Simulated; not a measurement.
# NbO6Ba2Yb, PBE: a self-consistent calculation at fixed positions

Program: an electronic-structure code (development build), plane waves with its own PAW datasets. The cell is a known structure type with other elements put in, at an estimated volume. It was generated, and needn't be a real material.

## Input

Lengths are in Å, energies in eV and positions fractional. Keys for the starting density, mixing and convergence are left out.

```yaml
crystal:
  lattice:
    - [0.0, 5.956283, 0.0]
    - [5.956283, 0.0, 0.0]
    - [2.978142, 2.978142, -4.22103]
  atoms:
    - { symbol: Nb, position: [0.5, 0.5, 0.0] }
    - { symbol: O, position: [0.292, 0.242, 0.0] }
    - { symbol: O, position: [0.242, 0.708, 0.0] }
    - { symbol: O, position: [0.708, 0.758, 0.0] }
    - { symbol: O, position: [0.758, 0.292, 0.0] }
    - { symbol: Ba, position: [0.75, 0.25, 0.5] }
    - { symbol: Ba, position: [0.25, 0.75, 0.5] }
    - { symbol: O, position: [0.271, 0.271, 0.458] }
    - { symbol: O, position: [0.729, 0.729, 0.542] }
    - { symbol: Yb, position: [0.0, 0.0, 0.0] }
kpoints:
  mp_grid: { grid: [4, 4, 4], shift: [0.0, 0.0, 0.0] }
magnetization:
  spin_polarized: false
scf:
  occupations: { method: fermi_dirac }
  lower_state_search: "off"
hamiltonian:
  pseudopotentials: { kind: paw }
  xc: pbe
basis:
  ecutwfc: 420
```

## Result

- Free energy: -33665.4176 eV per cell, -3366.5418 eV per atom (its zero depends on the PAW datasets)
- Energy extrapolated to zero smearing: -33665.2657 eV per cell
- Valence electrons: 93
- k-points at the start of the run: 14
- Spin: not polarised

Electrons near each atom are the smooth valence density's integral over a sphere (radii in Å: Nb 1.40, O 0.95, Ba 1.40, Yb 1.40). The spheres may overlap, only waves up to 11 Å⁻¹ are summed, and the values aren't ionic charges.

| Atom | Electrons |
|---|---|
| Nb 1 | 12.32 |
| O 2 | 5.72 |
| O 3 | 5.72 |
| O 4 | 5.72 |
| O 5 | 5.72 |
| Ba 6 | 7.37 |
| Ba 7 | 7.37 |
| O 8 | 5.73 |
| O 9 | 5.73 |
| Yb 10 | 22.17 |

Long-wave Fourier components of the smooth valence density, as its integral over the cell times exp(-iG·r), in electrons:

| h k l | d, Å | Re | Im |
|---|---|---|---|
| 0 1 0 | 4.867 | 6.74 | 0.00 |
| 0 1 1 | 4.867 | 6.74 | 0.00 |
| 1 0 0 | 4.867 | 6.74 | 0.00 |
| 1 0 1 | 4.867 | 6.74 | 0.00 |
| 0 0 1 | 4.221 | 28.0 | 0.00 |
| 1 -1 0 | 4.212 | 27.3 | 0.00 |
| 1 1 1 | 4.212 | 27.3 | 0.00 |
| 1 1 0 | 2.981 | 20.7 | 0.00 |
| 1 1 2 | 2.981 | 20.7 | 0.00 |
| 1 -1 1 | 2.981 | 20.7 | 0.00 |
| 1 -1 -1 | 2.981 | 20.7 | 0.00 |
| 0 2 1 | 2.978 | 21.9 | 0.00 |
| 2 0 1 | 2.978 | 21.9 | 0.00 |
| 0 1 2 | 2.544 | 10.6 | 0.00 |

This state isn't known to be the ground state.
